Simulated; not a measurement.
# Sn2As4Zn2, PBEsol: a self-consistent calculation at fixed positions

Program: an electronic-structure code (development build), plane waves with its own PAW datasets. The cell is strained, with displaced atoms. It was generated, and needn't be a real material.

## Input

Lengths are in Å, energies in eV and positions fractional. Keys for the starting density, mixing and convergence are left out.

```yaml
crystal:
  lattice:
    - [-0.060379, 5.837063, -0.065224]
    - [5.832459, -0.060379, 0.03429]
    - [2.85175, 2.953566, -5.874109]
  atoms:
    - { symbol: Sn, position: [0.46544, 0.512534, 0.995273] }
    - { symbol: Sn, position: [0.304968, 0.783632, 0.477373] }
    - { symbol: As, position: [0.365541, 0.362118, 0.782336] }
    - { symbol: As, position: [0.637427, 0.137714, 0.253137] }
    - { symbol: As, position: [0.881159, 0.902705, 0.698957] }
    - { symbol: As, position: [0.093815, 0.63787, 0.284606] }
    - { symbol: Zn, position: [0.989182, 0.990277, 0.002855] }
    - { symbol: Zn, position: [0.732723, 0.23053, 0.524406] }
kpoints:
  mp_grid: { grid: [4, 4, 3], shift: [0.0, 0.0, 0.0] }
magnetization:
  spin_polarized: false
scf:
  occupations: { method: fermi_dirac }
  lower_state_search: "off"
hamiltonian:
  pseudopotentials: { kind: paw }
  xc: pbesol
basis:
  ecutwfc: 420
```

## Result

- Free energy: -37712.6845 eV per cell, -4714.0856 eV per atom (its zero depends on the PAW datasets)
- Energy extrapolated to zero smearing: -37712.6780 eV per cell
- Valence electrons: 112
- k-points at the start of the run: 26
- Spin: not polarised

Electrons near each atom are the smooth valence density's integral over a sphere (radii in Å: Sn 1.40, As 1.40, Zn 1.40). The spheres may overlap, only waves up to 11 Å⁻¹ are summed, and the values aren't ionic charges.

| Atom | Electrons |
|---|---|
| Sn 1 | 12.41 |
| Sn 2 | 12.50 |
| As 3 | 14.31 |
| As 4 | 14.30 |
| As 5 | 14.16 |
| As 6 | 14.12 |
| Zn 7 | 11.21 |
| Zn 8 | 11.45 |

Long-wave Fourier components of the smooth valence density, as its integral over the cell times exp(-iG·r), in electrons:

| h k l | d, Å | Re | Im |
|---|---|---|---|
| 0 0 1 | 5.857 | -4.39 | -0.48 |
| 1 0 1 | 5.270 | -1.69 | -6.45 |
| 0 1 0 | 5.244 | 5.04 | -0.25 |
| 0 1 1 | 5.197 | -2.27 | -4.42 |
| 1 0 0 | 5.178 | -2.24 | -0.17 |
| 1 -1 0 | 4.168 | 0.02 | 2.62 |
| 1 1 1 | 4.083 | 0.54 | 2.20 |
| 1 -1 1 | 3.435 | 32.7 | 43.7 |
| 1 1 2 | 3.361 | 31.1 | -41.7 |
| 1 -1 -1 | 3.358 | 40.2 | -40.2 |
| 1 1 0 | 3.338 | 35.0 | 42.2 |
| 1 0 2 | 3.279 | 10.4 | -7.35 |
| 0 1 -1 | 3.262 | -9.98 | -4.42 |
| 0 1 2 | 3.228 | 0.40 | -6.81 |

This state isn't known to be the ground state.
